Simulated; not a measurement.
# DyGe6Mn6, PBE: a self-consistent calculation at fixed positions

Program: an electronic-structure code (development build), plane waves with its own PAW datasets. The cell is disordered. It was generated, and needn't be a real material.

## Input

Lengths are in Å, energies in eV and positions fractional. Keys for the starting density, mixing and convergence are left out.

```yaml
crystal:
  lattice:
    - [6.133041, 0.601954, 1.616535]
    - [-0.923866, 4.595982, -0.09616]
    - [-0.612094, -0.015984, 6.768787]
  atoms:
    - { symbol: Dy, position: [0.869038, 0.563064, 0.500657] }
    - { symbol: Ge, position: [0.461267, 0.286893, 0.248488] }
    - { symbol: Ge, position: [0.026912, 0.248176, 0.779015] }
    - { symbol: Ge, position: [0.010758, 0.08192, 0.309771] }
    - { symbol: Ge, position: [0.954975, 0.766205, 0.863595] }
    - { symbol: Ge, position: [0.271952, 0.622452, 0.647415] }
    - { symbol: Ge, position: [0.614887, 0.528167, 0.872485] }
    - { symbol: Mn, position: [0.305824, 0.792715, 0.307782] }
    - { symbol: Mn, position: [0.312101, 0.972217, 0.90512] }
    - { symbol: Mn, position: [0.837399, 0.375392, 0.103136] }
    - { symbol: Mn, position: [0.239298, 0.461128, 0.02525] }
    - { symbol: Mn, position: [0.685106, 0.038383, 0.702879] }
    - { symbol: Mn, position: [0.703182, 0.857728, 0.172498] }
kpoints:
  mp_grid: { grid: [3, 4, 3], shift: [0.0, 0.0, 0.5] }
magnetization:
  spin_polarized: false
scf:
  occupations: { method: fermi_dirac }
  lower_state_search: "off"
hamiltonian:
  pseudopotentials: { kind: paw }
  xc: pbe
basis:
  ecutwfc: 420
```

## Result

- Free energy: -59758.2726 eV per cell, -4596.7902 eV per atom (its zero depends on the PAW datasets)
- Energy extrapolated to zero smearing: -59757.7005 eV per cell
- Valence electrons: 194
- k-points at the start of the run: 19
- Spin: not polarised

Electrons near each atom are the smooth valence density's integral over a sphere (radii in Å: Dy 1.40, Ge 1.40, Mn 1.40). The spheres may overlap, only waves up to 11 Å⁻¹ are summed, and the values aren't ionic charges.

| Atom | Electrons |
|---|---|
| Dy 1 | 18.25 |
| Ge 2 | 13.11 |
| Ge 3 | 13.61 |
| Ge 4 | 13.18 |
| Ge 5 | 13.72 |
| Ge 6 | 13.29 |
| Ge 7 | 13.37 |
| Mn 8 | 14.68 |
| Mn 9 | 14.71 |
| Mn 10 | 15.07 |
| Mn 11 | 14.96 |
| Mn 12 | 14.55 |
| Mn 13 | 14.67 |

Long-wave Fourier components of the smooth valence density, as its integral over the cell times exp(-iG·r), in electrons:

| h k l | d, Å | Re | Im |
|---|---|---|---|
| 0 0 1 | 6.702 | 23.0 | 2.33 |
| 1 0 0 | 6.250 | 14.5 | 4.45 |
| 1 0 1 | 5.004 | -8.75 | 4.03 |
| 0 1 0 | 4.664 | -11.1 | 8.52 |
| 1 0 -1 | 4.233 | -6.48 | -12.4 |
| 1 -1 0 | 3.937 | -9.54 | 3.91 |
| 0 1 1 | 3.850 | -7.04 | -13.2 |
| 0 1 -1 | 3.807 | 4.26 | -4.15 |
| 1 1 0 | 3.566 | 0.70 | -5.44 |
| 1 -1 1 | 3.544 | 6.83 | -5.54 |
| 0 0 2 | 3.351 | -24.5 | 9.02 |
| 1 1 1 | 3.294 | -6.77 | -6.15 |
| 1 -1 -1 | 3.263 | 15.5 | 6.14 |
| 1 0 2 | 3.182 | 28.1 | 5.00 |

This state isn't known to be the ground state.
